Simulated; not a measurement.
# Ru2Sb4, PBE: a self-consistent calculation at fixed positions

Program: an electronic-structure code (development build), plane waves with its own PAW datasets. The cell is a known structure type with other elements put in, at an estimated volume. It was generated, and needn't be a real material.

## Input

Lengths are in Å, energies in eV and positions fractional. Keys for the starting density, mixing and convergence are left out.

```yaml
crystal:
  lattice:
    - [5.801285, 0.0, 0.0]
    - [0.0, 6.679488, 0.0]
    - [0.0, 0.0, 3.254883]
  atoms:
    - { symbol: Ru, position: [0.0, 0.0, 0.0] }
    - { symbol: Ru, position: [0.5, 0.5, 0.5] }
    - { symbol: Sb, position: [0.1617, 0.3727, 0.0] }
    - { symbol: Sb, position: [0.8383, 0.6273, 0.0] }
    - { symbol: Sb, position: [0.6617, 0.1273, 0.5] }
    - { symbol: Sb, position: [0.3383, 0.8727, 0.5] }
kpoints:
  mp_grid: { grid: [3, 3, 6], shift: [0.5, 0.0, 0.0] }
magnetization:
  spin_polarized: false
scf:
  occupations: { method: fermi_dirac }
  lower_state_search: "off"
hamiltonian:
  pseudopotentials: { kind: paw }
  xc: pbe
basis:
  ecutwfc: 420
```

## Result

- Free energy: -37695.5274 eV per cell, -6282.5879 eV per atom (its zero depends on the PAW datasets)
- Energy extrapolated to zero smearing: -37695.5183 eV per cell
- Valence electrons: 92
- k-points at the start of the run: 16
- Spin: not polarised

Electrons near each atom are the smooth valence density's integral over a sphere (radii in Å: Ru 1.40, Sb 1.40). The spheres may overlap, only waves up to 11 Å⁻¹ are summed, and the values aren't ionic charges.

| Atom | Electrons |
|---|---|
| Ru 1 | 15.23 |
| Ru 2 | 15.23 |
| Sb 3 | 13.33 |
| Sb 4 | 13.33 |
| Sb 5 | 13.33 |
| Sb 6 | 13.33 |

Long-wave Fourier components of the smooth valence density, as its integral over the cell times exp(-iG·r), in electrons:

| h k l | d, Å | Re | Im |
|---|---|---|---|
| 1 1 0 | 4.380 | 8.41 | 0.00 |
| 1 -1 0 | 4.380 | 8.41 | 0.00 |
| 0 2 0 | 3.340 | 19.9 | 0.00 |
| 0 1 1 | 2.926 | -5.31 | 0.00 |
| 0 1 -1 | 2.926 | -5.31 | 0.00 |
| 2 0 0 | 2.901 | 3.35 | 0.00 |
| 1 2 0 | 2.894 | 29.0 | 0.00 |
| 1 -2 0 | 2.894 | -29.0 | 0.00 |
| 1 0 1 | 2.839 | 36.4 | 0.00 |
| 1 0 -1 | 2.839 | 36.4 | 0.00 |
| 2 1 0 | 2.661 | -20.5 | 0.00 |
| 2 -1 0 | 2.661 | 20.5 | 0.00 |
| 1 1 1 | 2.612 | -19.1 | 0.00 |
| 1 1 -1 | 2.612 | -19.1 | 0.00 |

This state isn't known to be the ground state.
